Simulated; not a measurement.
# Cu2S8K4Ta2, PBE: a self-consistent calculation at fixed positions

Program: an electronic-structure code (development build), plane waves with its own PAW datasets. The cell is a slab in vacuum. It was generated, and needn't be a real material.

## Input

Lengths are in Å, energies in eV and positions fractional. Keys for the starting density, mixing and convergence are left out.

```yaml
crystal:
  lattice:
    - [5.447196, 0.0, 0.0]
    - [2.750705, -11.719085, 0.0]
    - [0.0, 0.0, 17.847502]
  atoms:
    - { symbol: Cu, position: [0.333879, 0.765199, 0.223779] }
    - { symbol: Cu, position: [0.316046, 0.254838, 0.038748] }
    - { symbol: S, position: [0.135993, 0.63647, 0.138312] }
    - { symbol: S, position: [0.629294, 0.640394, 0.294349] }
    - { symbol: S, position: [0.031175, 0.867528, 0.301031] }
    - { symbol: S, position: [0.530297, 0.879853, 0.148704] }
    - { symbol: S, position: [0.509438, 0.366139, 0.112378] }
    - { symbol: S, position: [0.537445, 0.362334, 0.335292] }
    - { symbol: S, position: [0.142657, 0.146665, 0.32438] }
    - { symbol: S, position: [0.13736, 0.133931, 0.116858] }
    - { symbol: K, position: [0.022271, 0.401019, 0.22183] }
    - { symbol: K, position: [0.643512, 0.116623, 0.219088] }
    - { symbol: K, position: [0.633877, 0.616121, 0.037245] }
    - { symbol: K, position: [0.006239, 0.898849, 0.043325] }
    - { symbol: Ta, position: [0.836912, 0.755941, 0.216833] }
    - { symbol: Ta, position: [0.829891, 0.251503, 0.037555] }
kpoints:
  mp_grid: { grid: [4, 2, 1], shift: [0.5, 0.0, 0.0] }
magnetization:
  spin_polarized: false
scf:
  occupations: { method: fermi_dirac }
  lower_state_search: "off"
hamiltonian:
  pseudopotentials: { kind: paw }
  xc: pbe
basis:
  ecutwfc: 420
```

## Result

- Free energy: -46486.2295 eV per cell, -2905.3893 eV per atom (its zero depends on the PAW datasets)
- Energy extrapolated to zero smearing: -46486.0035 eV per cell
- Valence electrons: 148
- k-points at the start of the run: 4
- Spin: not polarised

Electrons near each atom are the smooth valence density's integral over a sphere (radii in Å: Cu 1.40, S 1.32, K 1.40, Ta 1.40). The spheres may overlap, only waves up to 11 Å⁻¹ are summed, and the values aren't ionic charges.

| Atom | Electrons |
|---|---|
| Cu 1 | 18.76 |
| Cu 2 | 18.50 |
| S 3 | 5.35 |
| S 4 | 5.25 |
| S 5 | 5.25 |
| S 6 | 5.42 |
| S 7 | 5.32 |
| S 8 | 4.84 |
| S 9 | 4.86 |
| S 10 | 5.29 |
| K 11 | 7.80 |
| K 12 | 7.83 |
| K 13 | 7.79 |
| K 14 | 7.81 |
| Ta 15 | 11.28 |
| Ta 16 | 11.02 |

Long-wave Fourier components of the smooth valence density, as its integral over the cell times exp(-iG·r), in electrons:

| h k l | d, Å | Re | Im |
|---|---|---|---|
| 0 0 1 | 17.848 | 63.1 | -98.9 |
| 0 1 0 | 11.719 | 1.84 | -0.90 |
| 0 1 1 | 9.796 | 16.6 | -18.0 |
| 0 1 -1 | 9.796 | -16.1 | -13.2 |
| 0 0 2 | 8.924 | -18.5 | -44.8 |
| 0 1 2 | 7.100 | -2.52 | -41.8 |
| 0 1 -2 | 7.100 | -3.15 | -39.0 |
| 0 0 3 | 5.949 | 12.3 | 1.74 |
| 0 2 0 | 5.859 | -54.7 | 4.91 |
| 0 2 1 | 5.567 | -23.8 | 34.5 |
| 0 2 -1 | 5.567 | -32.3 | -33.2 |
| 1 1 0 | 5.309 | 3.82 | -4.01 |
| 0 1 3 | 5.305 | -36.4 | -25.6 |
| 0 1 -3 | 5.305 | 31.9 | -29.2 |

This state isn't known to be the ground state.
